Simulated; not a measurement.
# SmPd2Ge2, r2SCAN: a self-consistent calculation at fixed positions

Program: an electronic-structure code (development build), plane waves with its own PAW datasets. The cell is a known structure type with other elements put in, at an estimated volume. It was generated, and needn't be a real material.

## Input

Lengths are in Å, energies in eV and positions fractional. Keys for the starting density, mixing and convergence are left out.

```yaml
crystal:
  lattice:
    - [0.0, 4.212378, 0.0]
    - [4.212378, 0.0, 0.0]
    - [2.106189, 2.106189, -5.201293]
  atoms:
    - { symbol: Sm, position: [0.0, 0.0, 0.0] }
    - { symbol: Pd, position: [0.75, 0.25, 0.5] }
    - { symbol: Pd, position: [0.25, 0.75, 0.5] }
    - { symbol: Ge, position: [0.3814, 0.3814, 0.2372] }
    - { symbol: Ge, position: [0.6186, 0.6186, 0.7628] }
kpoints:
  mp_grid: { grid: [5, 5, 4], shift: [0.0, 0.0, 0.0] }
magnetization:
  spin_polarized: false
scf:
  occupations: { method: gaussian, width: 0.1152 }
  lower_state_search: standard
hamiltonian:
  pseudopotentials: { kind: paw }
  xc: r2scan
basis:
  ecutwfc: 500
```

## Result

- Free energy: -30834.4591 eV per cell, -6166.8918 eV per atom (its zero depends on the PAW datasets)
- Energy extrapolated to zero smearing: -30834.4362 eV per cell
- Valence electrons: 80
- k-points at the start of the run: 51 (the crystal's symmetry wasn't imposed)
- Spin: not polarised

Electrons near each atom are the smooth valence density's integral over a sphere (radii in Å: Sm 1.40, Pd 1.40, Ge 1.40). The spheres may overlap, only waves up to 11 Å⁻¹ are summed, and the values aren't ionic charges.

| Atom | Electrons |
|---|---|
| Sm 1 | 13.66 |
| Pd 2 | 17.56 |
| Pd 3 | 17.56 |
| Ge 4 | 13.29 |
| Ge 5 | 13.29 |

Long-wave Fourier components of the smooth valence density, as its integral over the cell times exp(-iG·r), in electrons:

| h k l | d, Å | Re | Im |
|---|---|---|---|
| 0 0 1 | 5.201 | -16.4 | 0.00 |
| 0 1 0 | 3.904 | -5.49 | 0.00 |
| 0 1 1 | 3.904 | -5.49 | 0.00 |
| 1 0 0 | 3.904 | -5.49 | 0.00 |
| 1 0 1 | 3.904 | -5.49 | 0.00 |
| 1 1 1 | 2.979 | 4.60 | 0.00 |
| 1 -1 0 | 2.979 | 4.60 | 0.00 |
| 0 1 2 | 2.677 | 18.8 | 0.00 |
| 0 1 -1 | 2.677 | 18.8 | 0.00 |
| 1 0 2 | 2.677 | 18.8 | 0.00 |
| 1 0 -1 | 2.677 | 18.8 | 0.00 |
| 0 0 2 | 2.601 | 10.4 | 0.00 |
| 1 1 0 | 2.585 | 29.2 | 0.00 |
| 1 1 2 | 2.585 | 29.2 | 0.00 |

This state isn't known to be the ground state.
